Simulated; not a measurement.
# B3LiCa4N6, r2SCAN: a self-consistent calculation at fixed positions

Program: an electronic-structure code (development build), plane waves with its own PAW datasets. The cell is disordered. It was generated, and needn't be a real material.

## Input

Lengths are in Å, energies in eV and positions fractional. Keys for the starting density, mixing and convergence are left out.

```yaml
crystal:
  lattice:
    - [5.271574, 0.378267, -1.043112]
    - [-0.846354, 6.636988, -0.919655]
    - [-0.176603, -0.999343, 5.880333]
  atoms:
    - { symbol: B, position: [0.24557, 0.163216, 0.412413] }
    - { symbol: B, position: [0.329556, 0.405796, 0.747964] }
    - { symbol: B, position: [0.284886, 0.680159, 0.67321] }
    - { symbol: Li, position: [0.78517, 0.127372, 0.270264] }
    - { symbol: Ca, position: [0.286062, 0.467215, 0.234123] }
    - { symbol: Ca, position: [0.835141, 0.741626, 0.380489] }
    - { symbol: Ca, position: [0.613399, 0.089498, 0.737794] }
    - { symbol: Ca, position: [0.906593, 0.646709, 0.864519] }
    - { symbol: "N", position: [0.082197, 0.221708, 0.81693] }
    - { symbol: "N", position: [0.1766, 0.955712, 0.741542] }
    - { symbol: "N", position: [0.210191, 0.868217, 0.252548] }
    - { symbol: "N", position: [0.389563, 0.712118, 0.013242] }
    - { symbol: "N", position: [0.02525, 0.412214, 0.508147] }
    - { symbol: "N", position: [0.629071, 0.443505, 0.016568] }
kpoints:
  mp_grid: { grid: [4, 3, 3], shift: [0.0, 0.0, 0.5] }
magnetization:
  spin_polarized: false
scf:
  occupations: { method: fermi_dirac, width: 0.043 }
  lower_state_search: "off"
hamiltonian:
  pseudopotentials: { kind: paw }
  xc: r2scan
basis:
  ecutwfc: 500
```

## Result

- Free energy: -10260.1134 eV per cell, -732.8652 eV per atom (its zero depends on the PAW datasets)
- Energy extrapolated to zero smearing: -10260.0937 eV per cell
- Valence electrons: 82
- k-points at the start of the run: 19
- Spin: not polarised

Electrons near each atom are the smooth valence density's integral over a sphere (radii in Å: B 1.15, Li 1.40, Ca 1.40, N 1.02). The spheres may overlap, only waves up to 11 Å⁻¹ are summed, and the values aren't ionic charges.

| Atom | Electrons |
|---|---|
| B 1 | 2.34 |
| B 2 | 2.52 |
| B 3 | 2.52 |
| Li 4 | 2.54 |
| Ca 5 | 8.60 |
| Ca 6 | 8.56 |
| Ca 7 | 8.52 |
| Ca 8 | 8.58 |
| N 9 | 4.51 |
| N 10 | 4.56 |
| N 11 | 4.53 |
| N 12 | 4.51 |
| N 13 | 4.65 |
| N 14 | 4.65 |

Long-wave Fourier components of the smooth valence density, as the integral over the cell of the density times exp(-iG·r), in electrons:

| h k l | d, Å | Re | Im |
|---|---|---|---|
| 0 1 0 | 6.419 | -7.89 | 6.39 |
| 0 0 1 | 5.519 | 2.24 | 4.85 |
| 1 0 0 | 5.213 | 6.68 | -6.54 |
| 0 1 -1 | 5.025 | -12.4 | -5.77 |
| 1 0 -1 | 4.377 | -2.86 | -1.25 |
| 1 -1 0 | 4.267 | -0.16 | -2.82 |
| 1 1 -1 | 3.919 | 6.86 | 1.00 |
| 1 1 0 | 3.857 | -4.04 | 6.16 |
| 0 1 1 | 3.661 | 0.46 | 9.60 |
| 1 0 1 | 3.389 | -10.3 | 1.09 |
| 1 -1 1 | 3.377 | 4.47 | -9.59 |
| 1 -1 -1 | 3.375 | -4.31 | 4.94 |
| 0 2 -1 | 3.246 | -10.5 | -4.36 |
| 0 2 0 | 3.209 | -0.23 | -3.90 |

This state isn't known to be the ground state.
